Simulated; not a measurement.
# CrSnP2Se6, r2SCAN: a self-consistent calculation at fixed positions

Program: an electronic-structure code (development build), plane waves with its own PAW datasets. The cell is a crystal's, with a point defect. It was generated, and needn't be a real material.

## Input

Lengths are in Å, energies in eV and positions fractional. Keys for the starting density, mixing and convergence are left out.

```yaml
crystal:
  lattice:
    - [3.28195, 5.254415, -0.075349]
    - [-3.33016, 5.282249, -0.133246]
    - [-3.253657, 1.644316, 6.604528]
  atoms:
    - { symbol: Cr, position: [0.324978, 0.338083, 0.002912] }
    - { symbol: Sn, position: [0.674908, 0.672539, 0.024046] }
    - { symbol: P, position: [0.067832, 0.880805, 0.16574] }
    - { symbol: P, position: [0.945225, 0.125203, 0.806262] }
    - { symbol: Se, position: [0.794365, 0.112354, 0.278936] }
    - { symbol: Se, position: [0.089549, 0.533979, 0.246619] }
    - { symbol: Se, position: [0.365156, 0.855739, 0.246981] }
    - { symbol: Se, position: [0.207227, 0.87003, 0.733844] }
    - { symbol: Se, position: [0.906434, 0.489474, 0.73149] }
    - { symbol: Se, position: [0.589892, 0.159066, 0.744461] }
kpoints:
  mp_grid: { grid: [4, 4, 3], shift: [0.5, 0.5, 0.0] }
magnetization:
  spin_polarized: false
scf:
  occupations: { method: fermi_dirac }
  lower_state_search: "off"
hamiltonian:
  pseudopotentials: { kind: paw }
  xc: r2scan
basis:
  ecutwfc: 500
```

## Result

- Free energy: -43804.6382 eV per cell, -4380.4638 eV per atom (its zero depends on the PAW datasets)
- Energy extrapolated to zero smearing: -43804.4822 eV per cell
- Valence electrons: 134
- k-points at the start of the run: 24
- Spin: not polarised

Electrons near each atom are the smooth valence density's integral over a sphere (radii in Å: Cr 1.40, Sn 1.40, P 1.39, Se 1.40). The spheres may overlap, only waves up to 11 Å⁻¹ are summed, and the values aren't ionic charges.

| Atom | Electrons |
|---|---|
| Cr 1 | 12.84 |
| Sn 2 | 12.21 |
| P 3 | 6.37 |
| P 4 | 5.73 |
| Se 5 | 15.14 |
| Se 6 | 15.51 |
| Se 7 | 15.65 |
| Se 8 | 15.32 |
| Se 9 | 15.31 |
| Se 10 | 15.22 |

Long-wave Fourier components of the smooth valence density, as its integral over the cell times exp(-iG·r), in electrons:

| h k l | d, Å | Re | Im |
|---|---|---|---|
| 0 0 1 | 6.664 | 22.3 | -1.67 |
| 1 0 0 | 5.365 | 5.79 | -3.61 |
| 0 1 1 | 5.361 | 2.14 | 0.19 |
| 1 1 0 | 5.141 | -0.94 | 3.34 |
| 0 1 0 | 4.975 | 2.06 | 1.96 |
| 1 0 -1 | 4.883 | -2.34 | -1.95 |
| 1 1 1 | 4.586 | -6.25 | -0.71 |
| 1 0 1 | 3.712 | -15.0 | -5.10 |
| 1 1 -1 | 3.697 | -15.4 | 2.61 |
| 0 1 2 | 3.671 | -10.2 | 2.36 |
| 0 0 2 | 3.332 | -52.2 | -6.09 |
| 0 1 -1 | 3.314 | -19.2 | 1.62 |
| 1 -1 -1 | 3.306 | -10.2 | 1.04 |
| 1 0 -2 | 3.258 | -14.1 | 1.57 |

This state isn't known to be the ground state.
